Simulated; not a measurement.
# Si2As2Ta2, r2SCAN: a self-consistent calculation at fixed positions

Program: an electronic-structure code (development build), plane waves with its own PAW datasets. The cell is strained, with displaced atoms. It was generated, and needn't be a real material.

## Input

Lengths are in Å, energies in eV and positions fractional. Keys for the starting density, mixing and convergence are left out.

```yaml
crystal:
  lattice:
    - [3.441042, -0.026778, 0.005997]
    - [-0.026778, 3.41108, 0.010888]
    - [0.013466, 0.024449, 7.72734]
  atoms:
    - { symbol: Si, position: [0.98421, 0.995731, 0.998202] }
    - { symbol: Si, position: [0.464561, 0.465852, 0.995791] }
    - { symbol: As, position: [0.509804, 0.000641, 0.619986] }
    - { symbol: As, position: [0.991753, 0.486981, 0.373573] }
    - { symbol: Ta, position: [0.502623, 0.005625, 0.259289] }
    - { symbol: Ta, position: [0.040856, 0.501094, 0.749548] }
kpoints:
  mp_grid: { grid: [5, 5, 3], shift: [0.5, 0.0, 0.5] }
magnetization:
  spin_polarized: false
scf:
  occupations: { method: fermi_dirac }
  lower_state_search: "off"
hamiltonian:
  pseudopotentials: { kind: paw }
  xc: r2scan
basis:
  ecutwfc: 500
```

## Result

- Free energy: -30898.4023 eV per cell, -5149.7337 eV per atom (its zero depends on the PAW datasets)
- Energy extrapolated to zero smearing: -30898.3849 eV per cell
- Valence electrons: 64
- k-points at the start of the run: 38
- Spin: not polarised

Electrons near each atom are the smooth valence density's integral over a sphere (radii in Å: Si 1.40, As 1.40, Ta 1.40). The spheres may overlap, only waves up to 11 Å⁻¹ are summed, and the values aren't ionic charges.

| Atom | Electrons |
|---|---|
| Si 1 | 4.04 |
| Si 2 | 4.08 |
| As 3 | 14.45 |
| As 4 | 14.49 |
| Ta 5 | 11.53 |
| Ta 6 | 11.58 |

Long-wave Fourier components of the smooth valence density, as its integral over the cell times exp(-iG·r), in electrons:

| h k l | d, Å | Re | Im |
|---|---|---|---|
| 0 0 1 | 7.727 | -14.0 | -0.25 |
| 0 0 2 | 3.864 | -12.6 | 1.11 |
| 1 0 0 | 3.441 | -0.21 | -0.81 |
| 0 1 0 | 3.411 | 0.05 | -1.47 |
| 1 0 1 | 3.147 | 2.60 | -1.82 |
| 1 0 -1 | 3.139 | -1.17 | -0.22 |
| 0 1 1 | 3.128 | -1.56 | 0.95 |
| 0 1 -1 | 3.113 | 0.20 | -0.21 |
| 0 0 3 | 2.576 | 14.4 | 0.75 |
| 1 0 2 | 2.574 | -0.45 | 18.7 |
| 0 1 2 | 2.565 | 1.51 | -17.4 |
| 1 0 -2 | 2.565 | -0.69 | -16.2 |
| 0 1 -2 | 2.549 | 0.07 | 17.4 |
| 1 -1 0 | 2.442 | -26.0 | 1.95 |

This state isn't known to be the ground state.
